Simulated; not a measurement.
# ICsIn2, ωPBEh: a self-consistent calculation at fixed positions

Program: an electronic-structure code (development build), plane waves with its own PAW datasets. The cell is a known structure type with other elements put in, at an estimated volume. It was generated, and needn't be a real material.

## Input

Lengths are in Å, energies in eV and positions fractional. Keys for the starting density, mixing and convergence are left out.

```yaml
crystal:
  lattice:
    - [5.402464, 0.0, 0.0]
    - [1.788266, 5.097915, 0.0]
    - [1.788266, 1.267796, 4.937757]
  atoms:
    - { symbol: I, position: [0.5, 0.5, 0.5] }
    - { symbol: Cs, position: [0.0, 0.0, 0.0] }
    - { symbol: In, position: [0.2913, 0.2913, 0.2913] }
    - { symbol: In, position: [0.7087, 0.7087, 0.7087] }
kpoints:
  mp_grid: { grid: [2, 2, 2], shift: [0, 0, 0] }
magnetization:
  spin_polarized: false
scf:
  occupations: { method: fermi_dirac }
hamiltonian:
  pseudopotentials: { kind: paw }
  xc: wpbeh
basis:
  ecutwfc: 420
```

## Result

The hybrid ran on the mesh above. Its free energy and density were then corrected to a 4×4×4 mesh, by adding the change that a PBE run showed between the two meshes.

- Free energy: -24381.5643 eV per cell, -6095.3911 eV per atom (its zero depends on the PAW datasets)
- Valence electrons: 52
- k-points at the start of the run: 4
- Spin: not polarised

Electrons near each atom are the smooth valence density's integral over a sphere (radii in Å: I 1.40, Cs 1.40, In 1.40). The spheres may overlap, only waves up to 11 Å⁻¹ are summed, and the values aren't ionic charges.

| Atom | Electrons |
|---|---|
| I 1 | 15.30 |
| Cs 2 | 6.71 |
| In 3 | 11.54 |
| In 4 | 11.54 |

Long-wave Fourier components of the smooth valence density, as its integral over the cell times exp(-iG·r), in electrons:

| h k l | d, Å | Re | Im |
|---|---|---|---|
| 0 1 0 | 4.938 | -13.3 | 0.00 |
| 1 0 0 | 4.938 | -13.3 | 0.00 |
| 0 0 1 | 4.938 | -13.3 | 0.00 |
| 0 1 1 | 4.028 | 0.81 | 0.00 |
| 1 0 1 | 4.028 | 0.81 | 0.00 |
| 1 1 0 | 4.028 | 0.81 | 0.00 |
| 1 1 1 | 4.021 | 5.27 | 0.00 |
| 0 1 -1 | 3.124 | 29.3 | 0.00 |
| 1 0 -1 | 3.124 | 29.3 | 0.00 |
| 1 -1 0 | 3.124 | 29.3 | 0.00 |
| 1 1 -1 | 2.640 | -10.1 | 0.00 |
| 1 -1 1 | 2.640 | -10.1 | 0.00 |
| 1 -1 -1 | 2.640 | -10.1 | 0.00 |
| 1 1 2 | 2.634 | 18.0 | 0.00 |

This state isn't known to be the ground state.
